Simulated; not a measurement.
# Sb2Te2I2, PBE: a self-consistent calculation at fixed positions

Program: an electronic-structure code (development build), plane waves with its own PAW datasets. The cell is disordered. It was generated, and needn't be a real material.

## Input

Lengths are in Å, energies in eV and positions fractional. Keys for the starting density, mixing and convergence are left out.

```yaml
crystal:
  lattice:
    - [6.730715, 0.254211, 0.011181]
    - [0.772613, 5.481034, -0.240062]
    - [-0.554129, -0.124932, 5.778877]
  atoms:
    - { symbol: Sb, position: [0.082242, 0.648661, 0.35761] }
    - { symbol: Sb, position: [0.766811, 0.277399, 0.227919] }
    - { symbol: Te, position: [0.316977, 0.620903, 0.883871] }
    - { symbol: Te, position: [0.535512, 0.842732, 0.342348] }
    - { symbol: I, position: [0.822251, 0.827935, 0.825567] }
    - { symbol: I, position: [0.168386, 0.143007, 0.644047] }
kpoints:
  mp_grid: { grid: [3, 4, 3], shift: [0.5, 0.0, 0.0] }
magnetization:
  spin_polarized: false
scf:
  occupations: { method: fermi_dirac }
  lower_state_search: "off"
hamiltonian:
  pseudopotentials: { kind: paw }
  xc: pbe
basis:
  ecutwfc: 420
```

## Result

- Free energy: -41952.5326 eV per cell, -6992.0888 eV per atom (its zero depends on the PAW datasets)
- Energy extrapolated to zero smearing: -41952.4616 eV per cell
- Valence electrons: 96
- k-points at the start of the run: 19
- Spin: not polarised

Electrons near each atom are the smooth valence density's integral over a sphere (radii in Å: Sb 1.40, Te 1.40, I 1.40). The spheres may overlap, only waves up to 11 Å⁻¹ are summed, and the values aren't ionic charges.

| Atom | Electrons |
|---|---|
| Sb 1 | 12.84 |
| Sb 2 | 12.81 |
| Te 3 | 13.91 |
| Te 4 | 13.91 |
| I 5 | 15.03 |
| I 6 | 15.02 |

Long-wave Fourier components of the smooth valence density, as its integral over the cell times exp(-iG·r), in electrons:

| h k l | d, Å | Re | Im |
|---|---|---|---|
| 1 0 0 | 6.607 | 7.25 | -2.70 |
| 0 0 1 | 5.769 | -5.74 | -0.30 |
| 0 1 0 | 5.443 | 3.72 | 19.4 |
| 1 1 0 | 4.604 | -0.58 | 2.85 |
| 1 0 -1 | 4.535 | -19.6 | -0.15 |
| 1 0 1 | 4.179 | 10.0 | 15.1 |
| 0 1 -1 | 4.088 | -5.05 | -2.50 |
| 1 -1 0 | 3.888 | -3.68 | 14.8 |
| 0 1 1 | 3.841 | -10.9 | 11.7 |
| 1 1 -1 | 3.809 | 17.7 | 17.0 |
| 1 1 1 | 3.420 | 9.16 | 6.23 |
| 2 0 0 | 3.304 | -14.4 | -3.67 |
| 1 -1 -1 | 3.230 | 2.87 | -29.1 |
| 1 -1 1 | 3.218 | 0.81 | 39.7 |

This state isn't known to be the ground state.
